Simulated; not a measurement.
# Eu2O2I2, r2SCAN +U: a self-consistent calculation at fixed positions

Program: an electronic-structure code (development build), plane waves with its own PAW datasets. The cell is a slab in vacuum. It was generated, and needn't be a real material.

## Input

Lengths are in Å, energies in eV and positions fractional. Keys for the starting density, mixing and convergence are left out.

```yaml
crystal:
  lattice:
    - [4.131804, 0.0, 0.0]
    - [-0.017832, 9.570986, 0.0]
    - [0.0, 0.0, 11.905057]
  atoms:
    - { symbol: Eu, position: [0.466238, 0.129239, 0.254598], spin: 7.0 }
    - { symbol: Eu, position: [0.9664, 0.869491, 0.082176], spin: 7.0 }
    - { symbol: O, position: [0.058121, 0.005452, 0.259737], spin: 0.0 }
    - { symbol: O, position: [0.527954, 0.004965, 0.075323], spin: 0.0 }
    - { symbol: I, position: [0.455211, 0.714207, 0.25865], spin: 0.0 }
    - { symbol: I, position: [0.027187, 0.319326, 0.0854], spin: 0.0 }
kpoints:
  mp_grid: { grid: [4, 2, 1], shift: [0.0, 0.0, 0.0] }
magnetization:
  spin_polarized: true
scf:
  occupations: { method: methfessel_paxton, width: 0.0425 }
hamiltonian:
  pseudopotentials: { kind: paw }
  xc: r2scan
  hubbard:
    projectors: all-electron-ortho-atomic
    sites: [{ species: Eu, l: f, u_eff: 4.44 }]
basis:
  ecutwfc: 500
```

## Result

- Free energy: -33757.2677 eV per cell, -5626.2113 eV per atom (its zero depends on the PAW datasets)
- Energy extrapolated to zero smearing: -33757.2679 eV per cell
- Valence electrons: 80
- k-points at the start of the run: 6
- Spin: collinear
- Total spin moment of the cell: about 12.0 μB

Electrons near each atom are the smooth valence density's integral over a sphere (radii in Å: Eu 1.40, O 0.95, I 1.40). The spheres may overlap, only waves up to 11 Å⁻¹ are summed, and the values aren't ionic charges. The spin moments are the program's own, from other spheres that don't overlap.

| Atom | Electrons | Spin moment, μB |
|---|---|---|
| Eu 1 | 14.76 | 6.06 |
| Eu 2 | 14.70 | 6.32 |
| O 3 | 5.63 | -0.25 |
| O 4 | 5.57 | -0.33 |
| I 5 | 15.07 | -0.23 |
| I 6 | 15.06 | -0.20 |

Long-wave Fourier components of the smooth valence density, as the integral over the cell of the density times exp(-iG·r), in electrons:

| h k l | d, Å | Re | Im |
|---|---|---|---|
| 0 0 1 | 11.905 | 31.8 | -57.7 |
| 0 1 0 | 9.571 | 23.0 | 0.77 |
| 0 1 1 | 7.459 | 10.4 | -20.8 |
| 0 1 -1 | 7.459 | 5.65 | 13.5 |
| 0 0 2 | 5.952 | -16.9 | -26.9 |
| 0 1 2 | 5.055 | -10.3 | -11.3 |
| 0 1 -2 | 5.055 | -2.61 | 1.35 |
| 0 2 0 | 4.785 | -11.2 | 3.79 |
| 0 2 1 | 4.440 | -10.1 | 29.1 |
| 0 2 -1 | 4.440 | 4.52 | 10.6 |
| 1 0 0 | 4.132 | 0.11 | -6.69 |
| 0 0 3 | 3.968 | 4.35 | -0.26 |
| 1 0 1 | 3.903 | 8.98 | 10.1 |
| 1 0 -1 | 3.903 | 23.3 | -7.13 |

This state isn't known to be the ground state.
